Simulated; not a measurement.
# CrHS2, r2SCAN0: a self-consistent calculation at fixed positions

Program: an electronic-structure code (development build), plane waves with its own PAW datasets. The cell is a known structure type with other elements put in, then strained and with its atoms displaced. It was generated, and needn't be a real material.

## Input

Lengths are in Å, energies in eV and positions fractional. Keys for the starting density, mixing and convergence are left out.

```yaml
crystal:
  lattice:
    - [6.305836, -0.062353, 0.013642]
    - [-0.864836, 3.18299, -0.106379]
    - [0.022594, -1.792354, 2.862753]
  atoms:
    - { symbol: Cr, position: [0.997054, 0.99273, 0.000443], spin: 3.0 }
    - { symbol: H, position: [0.489278, 0.015726, 0.535738] }
    - { symbol: S, position: [0.784109, 0.490281, 0.202174] }
    - { symbol: S, position: [0.219757, 0.483703, 0.756001] }
kpoints:
  mp_grid: { grid: [2, 4, 4], shift: [0, 0, 0] }
magnetization:
  spin_polarized: true
scf:
  occupations: { method: fermi_dirac, width: 0.0432 }
hamiltonian:
  pseudopotentials: { kind: paw }
  xc: r2scan0
basis:
  ecutwfc: 500
```

## Result

The hybrid ran on the mesh above. Its free energy and density were then corrected to a 3×7×6 mesh, by adding the change that an r2SCAN run showed between the two meshes.

- Free energy: -5208.0315 eV per cell, -1302.0079 eV per atom (its zero depends on the PAW datasets)
- Valence electrons: 27
- k-points at the start of the run: 20
- Spin: collinear
- Total spin moment of the cell: about 3.0 μB

Electrons near each atom are the smooth valence density's integral over a sphere (radii in Å: Cr 1.40, H 0.66, S 1.32). The spheres may overlap, only waves up to 11 Å⁻¹ are summed, and the values aren't ionic charges. The spin moments are the program's own, from other spheres that don't overlap.

| Atom | Electrons | Spin moment, μB |
|---|---|---|
| Cr 1 | 13.88 | 2.70 |
| H 2 | 0.39 | 0.47 |
| S 3 | 5.51 | -0.19 |
| S 4 | 5.46 | -0.19 |

Long-wave Fourier components of the smooth valence density, as its integral over the cell times exp(-iG·r), in electrons:

| h k l | d, Å | Re | Im |
|---|---|---|---|
| 1 0 0 | 5.986 | 13.5 | 0.15 |
| 2 0 0 | 2.993 | 5.13 | 0.53 |
| 0 1 -1 | 2.885 | 7.68 | 0.42 |
| 0 0 1 | 2.802 | 9.26 | 0.17 |
| 1 -1 1 | 2.797 | 4.77 | -0.48 |
| 1 -1 0 | 2.752 | 7.55 | -0.24 |
| 1 0 -1 | 2.715 | 5.17 | 0.93 |
| 0 1 0 | 2.635 | 4.91 | 0.00 |
| 1 1 -1 | 2.438 | 11.4 | 0.43 |
| 1 0 1 | 2.391 | 11.4 | 0.42 |
| 2 -1 0 | 2.384 | 11.0 | -0.27 |
| 2 -1 1 | 2.286 | 6.54 | -0.12 |
| 2 0 -1 | 2.237 | 5.63 | 0.42 |
| 1 1 0 | 2.173 | 6.29 | 0.42 |

This state isn't known to be the ground state. A hybrid can settle in a wrong state on a partly filled d or f shell, so these values are doubtful.
